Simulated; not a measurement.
# Er2RhNiO5, a composed functional: a self-consistent calculation at fixed positions

Program: an electronic-structure code (development build), plane waves with its own PAW datasets. The cell is a known structure type with other elements put in, at an estimated volume. It was generated, and needn't be a real material.

## Input

Lengths are in Å, energies in eV and positions fractional. Keys for the starting density, mixing and convergence are left out.

```yaml
crystal:
  lattice:
    - [0.0, 5.39187077, 0.0]
    - [3.52650712, 0.0, 0.0]
    - [1.76325356, 2.69593488, -5.30571237]
  atoms:
    - { symbol: Er, position: [0.2027, 0.2027, 0.5946] }
    - { symbol: Er, position: [0.7973, 0.7973, 0.4054] }
    - { symbol: Rh, position: [0.5, 0.0, 0.0] }
    - { symbol: Ni, position: [0.0, 0.5, 0.0] }
    - { symbol: O, position: [0.3892, 0.6483, 0.7034] }
    - { symbol: O, position: [0.9074, 0.6483, 0.7034] }
    - { symbol: O, position: [0.6108, 0.3517, 0.2966] }
    - { symbol: O, position: [0.0926, 0.3517, 0.2966] }
    - { symbol: O, position: [0.0, 0.0, 0.0] }
kpoints:
  mp_grid: { grid: [4, 5, 4], shift: [0.0, 0.5, 0.5] }
magnetization:
  spin_polarized: false
scf:
  occupations: { method: cold, width: 0.1063 }
  lower_state_search: "off"
hamiltonian:
  pseudopotentials: { kind: paw }
  xc:
    exchange: { pbe: { weight: 1.0, kappa: 0.545, mu: 0.1896 } }
    correlation: pbe
basis:
  ecutwfc: 420
```

## Result

- Free energy: -39098.9300 eV per cell, -4344.3256 eV per atom (its zero depends on the PAW datasets)
- Energy extrapolated to zero smearing: -39098.9509 eV per cell
- Valence electrons: 109
- k-points at the start of the run: 26
- Spin: not polarised

Electrons near each atom are the smooth valence density's integral over a sphere (radii in Å: Er 1.40, Rh 1.40, Ni 1.38, O 0.95). The spheres may overlap, only waves up to 11 Å⁻¹ are summed, and the values aren't ionic charges.

| Atom | Electrons |
|---|---|
| Er 1 | 20.58 |
| Er 2 | 20.58 |
| Rh 3 | 15.66 |
| Ni 4 | 18.98 |
| O 5 | 5.67 |
| O 6 | 5.67 |
| O 7 | 5.67 |
| O 8 | 5.67 |
| O 9 | 5.85 |

Long-wave Fourier components of the smooth valence density, as its integral over the cell times exp(-iG·r), in electrons:

| h k l | d, Å | Re | Im |
|---|---|---|---|
| 0 0 1 | 5.306 | -1.37 | 0.00 |
| 1 0 1 | 4.807 | 18.6 | 0.00 |
| 1 0 0 | 4.807 | 18.6 | 0.00 |
| 0 1 0 | 3.346 | -0.05 | 0.00 |
| 0 1 1 | 3.346 | -0.05 | 0.00 |
| 1 0 2 | 2.958 | -16.2 | 0.00 |
| 1 0 -1 | 2.958 | -16.2 | 0.00 |
| 1 1 1 | 2.951 | 8.28 | 0.00 |
| 1 -1 0 | 2.951 | 8.28 | 0.00 |
| 2 0 1 | 2.696 | 37.1 | 0.00 |
| 0 0 2 | 2.653 | 22.6 | 0.00 |
| 1 1 0 | 2.579 | -39.1 | 0.00 |
| 1 1 2 | 2.579 | -39.1 | 0.00 |
| 1 -1 1 | 2.579 | -39.1 | 0.00 |

This state isn't known to be the ground state.
